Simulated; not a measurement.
# Zr2Ir2, r2SCAN with spin-orbit coupling: a self-consistent calculation at fixed positions

Program: an electronic-structure code (development build), plane waves with its own PAW datasets. The cell is strained, with displaced atoms. It was generated, and needn't be a real material.

## Input

Lengths are in Å, energies in eV and positions fractional. Keys for the starting density, mixing and convergence are left out.

```yaml
crystal:
  lattice:
    - [3.296076, -0.075411, -3.313942]
    - [-0.028557, 3.230711, 0.046853]
    - [3.252767, 0.018296, 3.270633]
  atoms:
    - { symbol: Zr, position: [0.999996, 0.476718, 0.483587] }
    - { symbol: Zr, position: [0.516525, 0.493883, 0.004054] }
    - { symbol: Ir, position: [0.016433, 0.977785, 0.002434], spin: 1, spin_axis: [0.70516, 0.00397, 0.70904] }
    - { symbol: Ir, position: [0.495907, 0.990748, 0.500752], spin: -1, spin_axis: [0.70516, 0.00397, 0.70904] }
kpoints:
  mp_grid: { grid: [4, 6, 4], shift: [0.5, 0.0, 0.5] }
magnetization:
  noncollinear: true
  spin_orbit: true
scf:
  occupations: { method: fermi_dirac }
hamiltonian:
  pseudopotentials: { kind: paw_fr }
  xc: r2scan
basis:
  ecutwfc: 500
```

## Result

- Free energy: -32231.1774 eV per cell, -8057.7943 eV per atom (its zero depends on the PAW datasets)
- Energy extrapolated to zero smearing: -32231.1280 eV per cell
- Valence electrons: 58
- k-points at the start of the run: 96
- Spin: spinor wavefunctions, with every site's spin moment under 0.01 μB

Electrons near each atom are the smooth valence density's integral over a sphere (radii in Å: Zr 1.40, Ir 1.40). The spheres may overlap, only waves up to 11 Å⁻¹ are summed, and the values aren't ionic charges.

| Atom | Electrons |
|---|---|
| Zr 1 | 10.17 |
| Zr 2 | 10.16 |
| Ir 3 | 16.14 |
| Ir 4 | 16.13 |

Long-wave Fourier components of the smooth valence density, as the integral over the cell of the density times exp(-iG·r), in electrons:

| h k l | d, Å | Re | Im |
|---|---|---|---|
| 1 0 0 | 4.672 | -0.02 | -0.84 |
| 0 0 1 | 4.613 | 0.04 | -1.26 |
| 1 0 -1 | 3.291 | 8.73 | 0.58 |
| 1 0 1 | 3.274 | 8.70 | -0.90 |
| 0 1 0 | 3.229 | 8.57 | 0.94 |
| 1 -1 0 | 2.698 | -0.25 | -1.82 |
| 0 1 1 | 2.655 | -0.21 | 1.81 |
| 0 1 -1 | 2.636 | -0.08 | 0.71 |
| 1 1 0 | 2.617 | 0.06 | -1.42 |
| 1 -1 -1 | 2.339 | 22.6 | -3.36 |
| 2 0 0 | 2.336 | 22.7 | -1.98 |
| 1 -1 1 | 2.319 | 22.4 | -2.98 |
| 0 0 2 | 2.306 | 22.4 | 0.33 |
| 1 1 1 | 2.280 | 21.9 | 1.33 |

This state isn't known to be the ground state.
